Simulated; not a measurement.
# K2Dy2S4, r2SCAN: a self-consistent calculation at fixed positions

Program: an electronic-structure code (development build), plane waves with its own PAW datasets. The cell is disordered. It was generated, and needn't be a real material.

## Input

Lengths are in Å, energies in eV and positions fractional. Keys for the starting density, mixing and convergence are left out.

```yaml
crystal:
  lattice:
    - [5.528374, 0.191795, -0.550059]
    - [0.184182, 6.142464, 0.564534]
    - [1.052699, -0.422713, 6.363704]
  atoms:
    - { symbol: K, position: [0.962409, 0.632766, 0.74278] }
    - { symbol: K, position: [0.682796, 0.89866, 0.322993] }
    - { symbol: Dy, position: [0.054598, 0.124947, 0.940778] }
    - { symbol: Dy, position: [0.507535, 0.430235, 0.080811] }
    - { symbol: S, position: [0.518171, 0.899601, 0.865619] }
    - { symbol: S, position: [0.126876, 0.074034, 0.485121] }
    - { symbol: S, position: [0.202841, 0.725848, 0.336638] }
    - { symbol: S, position: [0.965705, 0.432566, 0.273457] }
kpoints:
  mp_grid: { grid: [3, 3, 3], shift: [0.0, 0.0, 0.5] }
magnetization:
  spin_polarized: false
scf:
  occupations: { method: fermi_dirac }
  lower_state_search: standard
hamiltonian:
  pseudopotentials: { kind: paw }
  xc: r2scan
basis:
  ecutwfc: 500
```

## Result

- Free energy: -27941.0933 eV per cell, -3492.6367 eV per atom (its zero depends on the PAW datasets)
- Energy extrapolated to zero smearing: -27940.7416 eV per cell
- Valence electrons: 82
- k-points at the start of the run: 14
- Spin: not polarised

Electrons near each atom are the smooth valence density's integral over a sphere (radii in Å: K 1.40, Dy 1.40, S 1.32). The spheres may overlap, only waves up to 11 Å⁻¹ are summed, and the values aren't ionic charges.

| Atom | Electrons |
|---|---|
| K 1 | 7.90 |
| K 2 | 7.91 |
| Dy 3 | 17.81 |
| Dy 4 | 17.81 |
| S 5 | 5.24 |
| S 6 | 5.24 |
| S 7 | 5.34 |
| S 8 | 5.31 |

Long-wave Fourier components of the smooth valence density, as the integral over the cell of the density times exp(-iG·r), in electrons:

| h k l | d, Å | Re | Im |
|---|---|---|---|
| 0 0 1 | 6.449 | 22.8 | -7.45 |
| 0 1 0 | 6.160 | 0.96 | -5.93 |
| 1 0 0 | 5.540 | 7.68 | -3.04 |
| 0 1 1 | 4.514 | -5.66 | -7.92 |
| 0 1 -1 | 4.397 | -4.08 | -24.7 |
| 1 0 1 | 4.335 | -2.82 | 11.3 |
| 1 1 0 | 4.233 | 7.74 | -7.91 |
| 1 0 -1 | 4.082 | -8.64 | -14.6 |
| 1 -1 0 | 4.014 | 18.3 | 1.85 |
| 1 1 1 | 3.648 | 21.9 | -14.0 |
| 1 -1 1 | 3.450 | 22.4 | -0.99 |
| 1 1 -1 | 3.438 | 8.44 | -0.47 |
| 1 -1 -1 | 3.368 | 16.0 | 1.70 |
| 0 0 2 | 3.225 | 6.80 | 8.12 |

This state isn't known to be the ground state. Spin polarisation was switched off, and a magnetic state may lie much lower.
